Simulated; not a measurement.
# CeCl2, a composed functional: a self-consistent calculation at fixed positions

Program: an electronic-structure code (development build), plane waves with its own PAW datasets. The system is an isolated atom, molecule or cluster in a periodic box.

## Input

Lengths are in Å, energies in eV and positions fractional. Keys for the starting density, mixing and convergence are left out.

```yaml
crystal:
  lattice:
    - [11.736184, 0.0, 0.0]
    - [0.0, 11.736184, 0.0]
    - [0.0, 0.0, 11.736184]
  atoms:
    - { symbol: Ce, position: [0.5, 0.5, 0.5] }
    - { symbol: Cl, position: [0.699639212, 0.5, 0.638495815] }
    - { symbol: Cl, position: [0.300360788, 0.5, 0.638495815] }
kpoints:
  mp_grid: { grid: [1, 1, 1], shift: [0.0, 0.0, 0.0] }
magnetization:
  spin_polarized: false
scf:
  occupations: { method: fermi_dirac }
  lower_state_search: standard
hamiltonian:
  pseudopotentials: { kind: paw }
  xc: { exchange: r2scan, correlation: pbe }
basis:
  ecutwfc: 500
```

## Result

- Free energy: -8758.5064 eV per cell, -2919.5021 eV per atom (its zero depends on the PAW datasets)
- Energy extrapolated to zero smearing: -8758.3197 eV per cell
- Valence electrons: 26
- k-points at the start of the run: 1
- Spin: not polarised

Electrons near each atom are the smooth valence density's integral over a sphere (radii in Å: Ce 1.40, Cl 1.28). The spheres may overlap, only waves up to 11 Å⁻¹ are summed, and the values aren't ionic charges.

| Atom | Electrons |
|---|---|
| Ce 1 | 9.27 |
| Cl 2 | 6.20 |
| Cl 3 | 6.20 |

Long-wave Fourier components of the smooth valence density, as its integral over the cell times exp(-iG·r), in electrons:

| h k l | d, Å | Re | Im |
|---|---|---|---|
| 0 0 1 | 11.736 | -19.6 | 10.9 |
| 0 1 0 | 11.736 | -24.5 | 0.00 |
| 1 0 0 | 11.736 | -14.8 | 0.00 |
| 0 1 1 | 8.299 | 18.5 | -10.4 |
| 0 1 -1 | 8.299 | 18.5 | 10.4 |
| 1 0 1 | 8.299 | 12.5 | -3.30 |
| 1 0 -1 | 8.299 | 12.5 | 3.30 |
| 1 1 0 | 8.299 | 13.9 | 0.00 |
| 1 -1 0 | 8.299 | 13.9 | 0.00 |
| 1 1 1 | 6.776 | -11.8 | 3.16 |
| 1 1 -1 | 6.776 | -11.8 | -3.16 |
| 1 -1 1 | 6.776 | -11.8 | 3.16 |
| 1 -1 -1 | 6.776 | -11.8 | -3.16 |
| 0 0 2 | 5.868 | 6.84 | -12.1 |

This state isn't known to be the ground state.
